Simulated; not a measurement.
# Ag2InPr, a composed functional: a self-consistent calculation at fixed positions

Program: an electronic-structure code (development build), plane waves with its own PAW datasets. The cell is a known structure type with other elements put in, at an estimated volume. It was generated, and needn't be a real material.

## Input

Lengths are in Å, energies in eV and positions fractional. Keys for the starting density, mixing and convergence are left out.

```yaml
crystal:
  lattice:
    - [0.0, 3.59476711, 3.59476711]
    - [3.59476711, 0.0, 3.59476711]
    - [3.59476711, 3.59476711, 0.0]
  atoms:
    - { symbol: Ag, position: [0.25, 0.25, 0.25], spin: 0.0 }
    - { symbol: Ag, position: [0.75, 0.75, 0.75], spin: 0.0 }
    - { symbol: In, position: [0.0, 0.0, 0.0], spin: 0.0 }
    - { symbol: Pr, position: [0.5, 0.5, 0.5], spin: 2.0 }
kpoints:
  mp_grid: { grid: [3, 3, 3], shift: [0, 0, 0] }
magnetization:
  spin_polarized: true
scf:
  occupations: { method: fermi_dirac }
hamiltonian:
  pseudopotentials: { kind: paw }
  xc: { preset: r2scan0, exx: 0.15 }
basis:
  ecutwfc: 500
```

## Result

The hybrid ran on the mesh above. Its free energy and density were then corrected to a 4×4×4 mesh, by adding the change that an r2SCAN run showed between the two meshes.

- Free energy: -27768.3070 eV per cell, -6942.0767 eV per atom (its zero depends on the PAW datasets)
- Valence electrons: 64
- Spin: collinear
- Total spin moment of the cell: about 2.2 μB

Electrons near each atom are the smooth valence density's integral over a sphere (radii in Å: Ag 1.40, In 1.40, Pr 1.40). The spheres may overlap, only waves up to 11 Å⁻¹ are summed, and the values aren't ionic charges. The spin moments are the program's own, from other spheres that don't overlap.

| Atom | Electrons | Spin moment, μB |
|---|---|---|
| Ag 1 | 18.11 | 0.02 |
| Ag 2 | 18.11 | 0.02 |
| In 3 | 11.42 | 0.01 |
| Pr 4 | 10.35 | 2.07 |

Long-wave Fourier components of the smooth valence density, as its integral over the cell times exp(-iG·r), in electrons:

| h k l | d, Å | Re | Im |
|---|---|---|---|
| 0 0 1 | 4.151 | 1.61 | 0.00 |
| 0 1 0 | 4.151 | 1.61 | 0.00 |
| 1 0 0 | 4.151 | 1.61 | 0.00 |
| 1 1 1 | 4.151 | 1.61 | 0.00 |
| 0 1 1 | 3.595 | -12.8 | 0.00 |
| 1 0 1 | 3.595 | -12.8 | 0.00 |
| 1 1 0 | 3.595 | -12.8 | 0.00 |
| 0 1 -1 | 2.542 | 32.6 | 0.00 |
| 1 0 -1 | 2.542 | 32.6 | 0.00 |
| 1 1 2 | 2.542 | 32.6 | 0.00 |
| 1 2 1 | 2.542 | 32.6 | 0.00 |
| 1 -1 0 | 2.542 | 32.6 | 0.00 |
| 2 1 1 | 2.542 | 32.6 | 0.00 |
| 0 1 2 | 2.168 | 2.23 | 0.00 |

This state isn't known to be the ground state. A hybrid can settle in a wrong state on a partly filled d or f shell, so these values are doubtful.
